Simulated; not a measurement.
# SO2Pr2, PBEsol: a self-consistent calculation at fixed positions

Program: an electronic-structure code (development build), plane waves with its own PAW datasets. The cell is a known structure type with other elements put in, at an estimated volume. It was generated, and needn't be a real material.

## Input

Lengths are in Å, energies in eV and positions fractional. Keys for the starting density, mixing and convergence are left out.

```yaml
crystal:
  lattice:
    - [1.97979472, 3.42910221, 0.0]
    - [-1.97979472, 3.42910221, 0.0]
    - [0.0, 0.0, 6.83119301]
  atoms:
    - { symbol: S, position: [0.0, 0.0, 0.0] }
    - { symbol: O, position: [0.3333, 0.3334, 0.64] }
    - { symbol: O, position: [0.6667, 0.6666, 0.36] }
    - { symbol: Pr, position: [0.3333, 0.3334, 0.29] }
    - { symbol: Pr, position: [0.6667, 0.6666, 0.71] }
kpoints:
  mp_grid: { grid: [5, 5, 3], shift: [0.0, 0.0, 0.5] }
magnetization:
  spin_polarized: false
scf:
  occupations: { method: fermi_dirac, width: 0.014 }
  lower_state_search: "off"
hamiltonian:
  pseudopotentials: { kind: paw }
  xc: pbesol
basis:
  ecutwfc: 420
```

## Result

- Free energy: -15698.5364 eV per cell, -3139.7073 eV per atom (its zero depends on the PAW datasets)
- Energy extrapolated to zero smearing: -15698.5257 eV per cell
- Valence electrons: 44
- k-points at the start of the run: 24
- Spin: not polarised

Electrons near each atom are the smooth valence density's integral over a sphere (radii in Å: S 1.32, O 0.95, Pr 1.40). The spheres may overlap, only waves up to 11 Å⁻¹ are summed, and the values aren't ionic charges.

| Atom | Electrons |
|---|---|
| S 1 | 5.31 |
| O 2 | 5.66 |
| O 3 | 5.66 |
| Pr 4 | 10.46 |
| Pr 5 | 10.46 |

Long-wave Fourier components of the smooth valence density, as its integral over the cell times exp(-iG·r), in electrons:

| h k l | d, Å | Re | Im |
|---|---|---|---|
| 0 0 1 | 6.831 | -7.41 | 0.00 |
| 0 1 0 | 3.429 | -8.25 | 0.00 |
| 1 0 0 | 3.429 | -8.25 | 0.00 |
| 1 1 0 | 3.429 | -8.25 | 0.00 |
| 0 0 2 | 3.416 | -10.1 | 0.00 |
| 0 1 1 | 3.065 | 3.57 | 0.00 |
| 0 1 -1 | 3.065 | 10.7 | 0.00 |
| 1 0 1 | 3.065 | 3.56 | 0.00 |
| 1 0 -1 | 3.065 | 10.7 | 0.00 |
| 1 1 1 | 3.065 | 10.7 | 0.00 |
| 1 1 -1 | 3.065 | 3.56 | 0.00 |
| 0 1 2 | 2.420 | 2.56 | 0.00 |
| 0 1 -2 | 2.420 | 8.84 | 0.00 |
| 1 0 2 | 2.420 | 2.55 | 0.00 |

This state isn't known to be the ground state.
